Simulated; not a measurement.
# Ir3Sm3Sn3, PBE: a self-consistent calculation at fixed positions

Program: an electronic-structure code (development build), plane waves with its own PAW datasets. The cell is a known structure type with other elements put in, then strained and with its atoms displaced. It was generated, and needn't be a real material.

## Input

Lengths are in Å, energies in eV and positions fractional. Keys for the starting density, mixing and convergence are left out.

```yaml
crystal:
  lattice:
    - [7.322813, 0.057564, -0.033142]
    - [-3.611555, 6.68593, 0.071097]
    - [-0.016576, 0.031489, 3.782719]
  atoms:
    - { symbol: Ir, position: [0.993036, 0.004735, 0.552342] }
    - { symbol: Sm, position: [0.599489, 0.005562, 0.517341] }
    - { symbol: Sm, position: [0.401011, 0.380453, 0.408451] }
    - { symbol: Sm, position: [0.053468, 0.641837, 0.546708] }
    - { symbol: Sn, position: [0.245321, 0.003897, 0.104927] }
    - { symbol: Sn, position: [0.732844, 0.739812, 0.955698] }
    - { symbol: Sn, position: [0.011036, 0.241999, 0.017436] }
    - { symbol: Ir, position: [0.32928, 0.687155, 0.040966] }
    - { symbol: Ir, position: [0.679427, 0.34159, 0.033034] }
kpoints:
  mp_grid: { grid: [3, 3, 5], shift: [0.0, 0.0, 0.0] }
magnetization:
  spin_polarized: false
scf:
  occupations: { method: fermi_dirac }
  lower_state_search: "off"
hamiltonian:
  pseudopotentials: { kind: paw }
  xc: pbe
basis:
  ecutwfc: 420
```

## Result

- Free energy: -78603.0540 eV per cell, -8733.6727 eV per atom (its zero depends on the PAW datasets)
- Energy extrapolated to zero smearing: -78602.0225 eV per cell
- Valence electrons: 141
- k-points at the start of the run: 23
- Spin: not polarised

Electrons near each atom are the smooth valence density's integral over a sphere (radii in Å: Ir 1.40, Sm 1.40, Sn 1.40). The spheres may overlap, only waves up to 11 Å⁻¹ are summed, and the values aren't ionic charges.

| Atom | Electrons |
|---|---|
| Ir 1 | 16.39 |
| Sm 2 | 13.88 |
| Sm 3 | 13.97 |
| Sm 4 | 13.97 |
| Sn 5 | 12.64 |
| Sn 6 | 12.46 |
| Sn 7 | 12.55 |
| Ir 8 | 16.10 |
| Ir 9 | 15.94 |

Long-wave Fourier components of the smooth valence density, as its integral over the cell times exp(-iG·r), in electrons:

| h k l | d, Å | Re | Im |
|---|---|---|---|
| 0 1 0 | 6.713 | 8.23 | 1.34 |
| 1 0 0 | 6.470 | 3.29 | -4.37 |
| 1 -1 0 | 6.387 | 2.51 | -0.90 |
| 1 1 0 | 3.845 | 16.7 | 3.18 |
| 1 -2 0 | 3.793 | 12.3 | 11.5 |
| 0 0 1 | 3.782 | 9.29 | -7.63 |
| 2 -1 0 | 3.661 | 10.5 | 3.40 |
| 0 2 0 | 3.357 | -1.95 | -1.37 |
| 0 1 1 | 3.319 | -19.8 | 2.69 |
| 1 -1 -1 | 3.277 | -0.64 | 0.85 |
| 0 1 -1 | 3.272 | -2.90 | -3.98 |
| 1 0 -1 | 3.265 | 4.71 | -7.51 |
| 1 0 1 | 3.265 | -17.5 | 13.2 |
| 2 0 0 | 3.235 | 2.71 | -7.79 |

This state isn't known to be the ground state.
